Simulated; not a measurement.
# Ca2Al3MgIn4, PBE: a self-consistent calculation at fixed positions

Program: an electronic-structure code (development build), plane waves with its own PAW datasets. The cell is a crystal's, with a point defect. It was generated, and needn't be a real material.

## Input

Lengths are in Å, energies in eV and positions fractional. Keys for the starting density, mixing and convergence are left out.

```yaml
crystal:
  lattice:
    - [6.520629, 3.901153, 0.009181]
    - [-2.172135, 3.898714, 0.031061]
    - [4.327581, 0.052003, 7.714748]
  atoms:
    - { symbol: Ca, position: [0.009991, 0.006031, 0.985249] }
    - { symbol: Ca, position: [0.500363, 0.50797, 0.001593] }
    - { symbol: Al, position: [0.360416, 0.305901, 0.607097] }
    - { symbol: Al, position: [0.833088, 0.856968, 0.629205] }
    - { symbol: Al, position: [0.137522, 0.174371, 0.368285] }
    - { symbol: Mg, position: [0.641628, 0.691875, 0.378219] }
    - { symbol: In, position: [0.019905, 0.627572, 0.263437] }
    - { symbol: In, position: [0.530406, 0.141062, 0.285326] }
    - { symbol: In, position: [0.454633, 0.882412, 0.757235] }
    - { symbol: In, position: [0.930937, 0.368286, 0.755009] }
kpoints:
  mp_grid: { grid: [3, 4, 3], shift: [0.5, 0.0, 0.0] }
magnetization:
  spin_polarized: false
scf:
  occupations: { method: fermi_dirac }
  lower_state_search: "off"
hamiltonian:
  pseudopotentials: { kind: paw }
  xc: pbe
basis:
  ecutwfc: 420
```

## Result

- Free energy: -29560.6940 eV per cell, -2956.0694 eV per atom (its zero depends on the PAW datasets)
- Energy extrapolated to zero smearing: -29560.6010 eV per cell
- Valence electrons: 91
- k-points at the start of the run: 19
- Spin: not polarised

Electrons near each atom are the smooth valence density's integral over a sphere (radii in Å: Ca 1.40, Al 1.40, Mg 1.40, In 1.40). The spheres may overlap, only waves up to 11 Å⁻¹ are summed, and the values aren't ionic charges.

| Atom | Electrons |
|---|---|
| Ca 1 | 8.39 |
| Ca 2 | 8.40 |
| Al 3 | 2.00 |
| Al 4 | 2.03 |
| Al 5 | 1.92 |
| Mg 6 | 9.12 |
| In 7 | 11.64 |
| In 8 | 11.71 |
| In 9 | 11.64 |
| In 10 | 11.61 |

Long-wave Fourier components of the smooth valence density, as its integral over the cell times exp(-iG·r), in electrons:

| h k l | d, Å | Re | Im |
|---|---|---|---|
| 0 0 1 | 7.725 | 3.23 | -3.95 |
| 1 0 1 | 6.822 | 7.33 | -2.06 |
| 1 0 0 | 6.810 | -5.13 | 7.47 |
| 0 1 0 | 4.301 | -1.91 | 5.16 |
| 0 1 -1 | 4.270 | -3.90 | -7.17 |
| 1 0 2 | 4.267 | -6.68 | -7.63 |
| 1 0 -1 | 4.258 | 1.71 | -7.39 |
| 1 1 0 | 3.899 | -9.42 | -8.04 |
| 0 0 2 | 3.863 | -21.8 | 14.8 |
| 2 0 1 | 3.797 | -11.7 | 3.09 |
| 1 -1 1 | 3.796 | -9.64 | -6.18 |
| 1 1 1 | 3.499 | 40.5 | 5.23 |
| 1 1 -1 | 3.463 | -6.63 | -4.56 |
| 1 -1 0 | 3.421 | -6.75 | -1.27 |

This state isn't known to be the ground state.
